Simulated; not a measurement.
# V4Cl4O4, PBE +U: a self-consistent calculation at fixed positions

Program: an electronic-structure code (development build), plane waves with its own PAW datasets. The cell matches entry 2106692 of the Crystallography Open Database, at 0.999 times its volume per atom.

## Input

Lengths are in Å, energies in eV and positions fractional. Keys for the starting density, mixing and convergence are left out.

```yaml
crystal:
  lattice:
    - [7.5572655, 0.0, 0.0]
    - [0.0, 3.29880637, 0.0]
    - [0.0, 0.0, 7.9071389]
  atoms:
    - { symbol: V, position: [0.0, 0.5, 0.1148], spin: 2.0 }
    - { symbol: V, position: [0.5, 0.5, 0.1148], spin: -2.0 }
    - { symbol: V, position: [0.25, 0.0, 0.8852], spin: 2.0 }
    - { symbol: V, position: [0.75, 0.0, 0.8852], spin: -2.0 }
    - { symbol: Cl, position: [0.0, 0.0, 0.3279] }
    - { symbol: Cl, position: [0.5, 0.0, 0.3279] }
    - { symbol: Cl, position: [0.25, 0.5, 0.6721] }
    - { symbol: Cl, position: [0.75, 0.5, 0.6721] }
    - { symbol: O, position: [0.0, 0.0, 0.9542] }
    - { symbol: O, position: [0.5, 0.0, 0.9542] }
    - { symbol: O, position: [0.25, 0.5, 0.0458] }
    - { symbol: O, position: [0.75, 0.5, 0.0458] }
kpoints:
  mp_grid: { grid: [3, 6, 3], shift: [0.5, 0.5, 0.0] }
magnetization:
  spin_polarized: true
scf:
  occupations: { method: fermi_dirac }
hamiltonian:
  pseudopotentials: { kind: paw }
  xc: pbe
  hubbard:
    projectors: all-electron-ortho-atomic
    sites: [{ species: V, l: d, u_eff: 1.93 }]
basis:
  ecutwfc: 420
```

## Result

- Free energy: -18244.1275 eV per cell, -1520.3440 eV per atom (its zero depends on the PAW datasets)
- Energy extrapolated to zero smearing: -18244.1262 eV per cell
- Valence electrons: 104
- k-points at the start of the run: 15
- Spin: collinear
- Total spin moment of the cell: about 0.0 μB

Electrons near each atom are the smooth valence density's integral over a sphere (radii in Å: V 1.40, Cl 1.28, O 0.95). The spheres may overlap, only waves up to 11 Å⁻¹ are summed, and the values aren't ionic charges. The spin moments are the program's own, from other spheres that don't overlap.

| Atom | Electrons | Spin moment, μB |
|---|---|---|
| V 1 | 12.58 | 1.50 |
| V 2 | 12.58 | -1.50 |
| V 3 | 12.58 | 1.50 |
| V 4 | 12.58 | -1.50 |
| Cl 5 | 6.29 | 0.00 |
| Cl 6 | 6.29 | 0.00 |
| Cl 7 | 6.29 | 0.00 |
| Cl 8 | 6.29 | 0.00 |
| O 9 | 5.78 | 0.00 |
| O 10 | 5.78 | 0.00 |
| O 11 | 5.78 | 0.00 |
| O 12 | 5.78 | 0.00 |

Long-wave Fourier components of the smooth valence density, as its integral over the cell times exp(-iG·r), in electrons:

| h k l | d, Å | Re | Im |
|---|---|---|---|
| 0 0 1 | 7.907 | 46.0 | 0.00 |
| 0 0 2 | 3.954 | 11.6 | 0.00 |
| 2 0 1 | 3.409 | 0.00 | -32.7 |
| 2 0 -1 | 3.409 | 0.00 | 32.7 |
| 0 1 1 | 3.045 | 0.00 | 14.2 |
| 0 1 -1 | 3.045 | 0.00 | -14.2 |
| 2 0 2 | 2.732 | 0.00 | -11.7 |
| 2 0 -2 | 2.732 | 0.00 | 11.7 |
| 0 0 3 | 2.636 | 5.18 | 0.00 |
| 0 1 2 | 2.533 | 0.00 | 45.9 |
| 0 1 -2 | 2.533 | 0.00 | -45.9 |
| 2 1 0 | 2.485 | -2.79 | 0.00 |
| 2 -1 0 | 2.485 | -2.79 | 0.00 |
| 2 1 1 | 2.371 | -10.4 | 0.00 |

This state isn't known to be the ground state.
